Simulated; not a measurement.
# Na2Ge2Au2, PBE: a self-consistent calculation at fixed positions

Program: an electronic-structure code (development build), plane waves with its own PAW datasets. The cell matches entry 1510167 of the Crystallography Open Database, at 1.011 times its volume per atom.

## Input

Lengths are in Å, energies in eV and positions fractional. Keys for the starting density, mixing and convergence are left out.

```yaml
crystal:
  lattice:
    - [-2.218794, 3.631758, 3.778775]
    - [4.437589, 0.0, 0.0]
    - [2.218794, 3.631758, -3.778775]
  atoms:
    - { symbol: Na, position: [0.5913, 0.5913, 0.4087] }
    - { symbol: Na, position: [0.2201, 0.7201, 0.7799] }
    - { symbol: Ge, position: [0.64643, 0.32323, 0.99997] }
    - { symbol: Ge, position: [3.0e-05, 0.32323, 0.35357] }
    - { symbol: Au, position: [0.2028, 0.0, 0.2028] }
    - { symbol: Au, position: [0.7972, 0.0, 0.7972] }
kpoints:
  mp_grid: { grid: [4, 5, 4], shift: [0.0, 0.5, 0.0] }
magnetization:
  spin_polarized: false
scf:
  occupations: { method: fermi_dirac, width: 0.0111 }
  lower_state_search: "off"
hamiltonian:
  pseudopotentials: { kind: paw }
  xc: pbe
basis:
  ecutwfc: 420
```

## Result

- Free energy: -37863.3103 eV per cell, -6310.5517 eV per atom (its zero depends on the PAW datasets)
- Energy extrapolated to zero smearing: -37863.3099 eV per cell
- Valence electrons: 84
- k-points at the start of the run: 27
- Spin: not polarised

Electrons near each atom are the smooth valence density's integral over a sphere (radii in Å: Na 1.40, Ge 1.40, Au 1.40). The spheres may overlap, only waves up to 11 Å⁻¹ are summed, and the values aren't ionic charges.

| Atom | Electrons |
|---|---|
| Na 1 | 8.33 |
| Na 2 | 8.32 |
| Ge 3 | 12.95 |
| Ge 4 | 12.95 |
| Au 5 | 17.92 |
| Au 6 | 17.92 |

Long-wave Fourier components of the smooth valence density, as its integral over the cell times exp(-iG·r), in electrons:

| h k l | d, Å | Re | Im |
|---|---|---|---|
| 0 0 1 | 5.237 | 9.01 | -6.19 |
| 1 0 0 | 5.237 | 9.01 | 6.19 |
| 0 1 0 | 3.827 | 10.8 | -8.45 |
| 1 -1 -1 | 3.827 | 10.8 | -8.45 |
| 0 1 1 | 3.787 | -1.56 | 0.00 |
| 1 -1 0 | 3.787 | -1.56 | 0.00 |
| 1 0 -1 | 3.779 | 10.8 | 7.97 |
| 1 0 1 | 3.632 | -21.2 | 0.00 |
| 0 1 -1 | 2.675 | 19.4 | -9.79 |
| 1 1 0 | 2.675 | 19.4 | -9.79 |
| 1 -1 -2 | 2.675 | 19.4 | -9.80 |
| 2 -1 -1 | 2.675 | 19.4 | -9.80 |
| 0 1 2 | 2.634 | -18.7 | -19.2 |
| 1 1 1 | 2.634 | -18.7 | 19.2 |

This state isn't known to be the ground state.
